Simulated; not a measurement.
# YRu2Si2Li4I4, r2SCAN: a self-consistent calculation at fixed positions

Program: an electronic-structure code (development build), plane waves with its own PAW datasets. The cell is a stack of two films. It was generated, and needn't be a real material.

## Input

Lengths are in Å, energies in eV and positions fractional. Keys for the starting density, mixing and convergence are left out.

```yaml
crystal:
  lattice:
    - [4.136258, -0.022097, -0.094958]
    - [-0.022097, 4.052823, 0.105798]
    - [-0.396201, 0.441433, 17.764956]
  atoms:
    - { symbol: "Y", position: [0.480273, 0.641053, 0.232366] }
    - { symbol: Ru, position: [0.990297, 0.647746, 0.099775] }
    - { symbol: Ru, position: [0.485461, 0.141387, 0.101871] }
    - { symbol: Si, position: [0.467263, 0.628936, 0.032528] }
    - { symbol: Si, position: [0.983071, 0.128805, 0.168225] }
    - { symbol: Li, position: [0.353584, 0.743306, 0.383334] }
    - { symbol: Li, position: [0.851956, 0.226134, 0.563098] }
    - { symbol: Li, position: [0.357768, 0.719608, 0.735602] }
    - { symbol: Li, position: [0.859002, 0.240864, 0.905457] }
    - { symbol: I, position: [0.857801, 0.239107, 0.384172] }
    - { symbol: I, position: [0.34001, 0.744014, 0.560938] }
    - { symbol: I, position: [0.853516, 0.226345, 0.731713] }
    - { symbol: I, position: [0.356176, 0.740254, 0.906412] }
kpoints:
  mp_grid: { grid: [4, 5, 1], shift: [0.5, 0.5, 0.0] }
magnetization:
  spin_polarized: false
scf:
  occupations: { method: fermi_dirac }
  lower_state_search: "off"
hamiltonian:
  pseudopotentials: { kind: paw }
  xc: r2scan
basis:
  ecutwfc: 500
```

## Result

- Free energy: -47861.5133 eV per cell, -3681.6549 eV per atom (its zero depends on the PAW datasets)
- Energy extrapolated to zero smearing: -47861.4191 eV per cell
- Valence electrons: 131
- k-points at the start of the run: 10
- Spin: not polarised

Electrons near each atom are the smooth valence density's integral over a sphere (radii in Å: Y 1.40, Ru 1.40, Si 1.40, Li 1.40, I 1.40). The spheres may overlap, only waves up to 11 Å⁻¹ are summed, and the values aren't ionic charges.

| Atom | Electrons |
|---|---|
| Y 1 | 8.84 |
| Ru 2 | 15.46 |
| Ru 3 | 15.49 |
| Si 4 | 4.13 |
| Si 5 | 3.94 |
| Li 6 | 2.56 |
| Li 7 | 2.49 |
| Li 8 | 2.49 |
| Li 9 | 2.44 |
| I 10 | 15.15 |
| I 11 | 15.18 |
| I 12 | 15.18 |
| I 13 | 15.32 |

Long-wave Fourier components of the smooth valence density, as its integral over the cell times exp(-iG·r), in electrons:

| h k l | d, Å | Re | Im |
|---|---|---|---|
| 0 0 1 | 17.734 | 13.6 | -8.79 |
| 0 0 2 | 8.867 | 5.24 | -16.9 |
| 0 0 3 | 5.911 | -7.30 | -17.7 |
| 0 0 4 | 4.434 | -24.8 | -5.32 |
| 1 0 0 | 4.133 | -5.80 | -2.16 |
| 1 0 -1 | 4.066 | -11.4 | -8.08 |
| 0 1 0 | 4.049 | -2.44 | 5.68 |
| 0 1 1 | 3.991 | -3.84 | 12.9 |
| 1 0 1 | 3.986 | -3.54 | -4.39 |
| 0 1 -1 | 3.905 | -0.15 | 5.79 |
| 1 0 -2 | 3.812 | -2.30 | -19.3 |
| 0 1 2 | 3.756 | 6.50 | 16.6 |
| 1 0 2 | 3.683 | -12.0 | -12.0 |
| 0 1 -2 | 3.615 | -5.33 | 16.3 |

This state isn't known to be the ground state.
